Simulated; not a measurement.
# Mg8Yb4, r2SCAN: a self-consistent calculation at fixed positions

Program: an electronic-structure code (development build), plane waves with its own PAW datasets. The cell is strained, with displaced atoms. It was generated, and needn't be a real material.

## Input

Lengths are in Å, energies in eV and positions fractional. Keys for the starting density, mixing and convergence are left out.

```yaml
crystal:
  lattice:
    - [6.200357, 0.075481, -0.119216]
    - [-3.03481, 5.364934, -0.03575]
    - [-0.193156, -0.178401, 10.070988]
  atoms:
    - { symbol: Mg, position: [0.796178, 0.66743, 0.243911] }
    - { symbol: Mg, position: [0.087283, 0.777145, 0.734743] }
    - { symbol: Mg, position: [0.347791, 0.18072, 0.263721] }
    - { symbol: Mg, position: [0.130166, 0.334116, 0.772744] }
    - { symbol: Mg, position: [0.834419, 0.183386, 0.247736] }
    - { symbol: Mg, position: [0.68585, 0.895551, 0.743553] }
    - { symbol: Yb, position: [0.286971, 0.673152, 0.074023] }
    - { symbol: Yb, position: [0.713922, 0.324573, 0.536979] }
    - { symbol: Yb, position: [0.373723, 0.685291, 0.461655] }
    - { symbol: Yb, position: [0.692912, 0.337745, 0.922706] }
    - { symbol: Mg, position: [0.996971, 0.999012, 0.004491] }
    - { symbol: Mg, position: [0.982127, 0.010325, 0.459987] }
kpoints:
  mp_grid: { grid: [4, 4, 2], shift: [0.5, 0.5, 0.0] }
magnetization:
  spin_polarized: false
scf:
  occupations: { method: fermi_dirac, width: 0.0176 }
  lower_state_search: standard
hamiltonian:
  pseudopotentials: { kind: paw }
  xc: r2scan
basis:
  ecutwfc: 500
```

## Result

- Free energy: -70634.3344 eV per cell, -5886.1945 eV per atom (its zero depends on the PAW datasets)
- Energy extrapolated to zero smearing: -70634.3294 eV per cell
- Valence electrons: 176
- k-points at the start of the run: 16
- Spin: not polarised

Electrons near each atom are the smooth valence density's integral over a sphere (radii in Å: Mg 1.40, Yb 1.40). The spheres may overlap, only waves up to 11 Å⁻¹ are summed, and the values aren't ionic charges.

| Atom | Electrons |
|---|---|
| Mg 1 | 8.90 |
| Mg 2 | 8.87 |
| Mg 3 | 8.89 |
| Mg 4 | 8.90 |
| Mg 5 | 8.94 |
| Mg 6 | 8.91 |
| Yb 7 | 21.94 |
| Yb 8 | 21.99 |
| Yb 9 | 21.95 |
| Yb 10 | 21.95 |
| Mg 11 | 8.87 |
| Mg 12 | 8.93 |

Long-wave Fourier components of the smooth valence density, as its integral over the cell times exp(-iG·r), in electrons:

| h k l | d, Å | Re | Im |
|---|---|---|---|
| 0 0 1 | 10.061 | -3.80 | -2.54 |
| 1 0 0 | 5.429 | -2.02 | 11.8 |
| 0 1 0 | 5.399 | -13.9 | -1.22 |
| 1 -1 0 | 5.321 | -28.3 | 6.72 |
| 0 0 2 | 5.030 | 25.4 | 5.16 |
| 1 0 -1 | 4.882 | 23.1 | -13.2 |
| 0 1 -1 | 4.827 | -12.5 | 1.84 |
| 1 -1 -1 | 4.734 | -7.51 | -0.34 |
| 0 1 1 | 4.690 | 7.80 | -2.50 |
| 1 0 1 | 4.680 | -5.06 | 0.04 |
| 1 -1 1 | 4.674 | 4.81 | -13.7 |
| 1 0 -2 | 3.786 | -5.42 | 2.04 |
| 0 1 -2 | 3.746 | -32.3 | 0.87 |
| 1 -1 -2 | 3.684 | -30.3 | -6.27 |

This state isn't known to be the ground state.
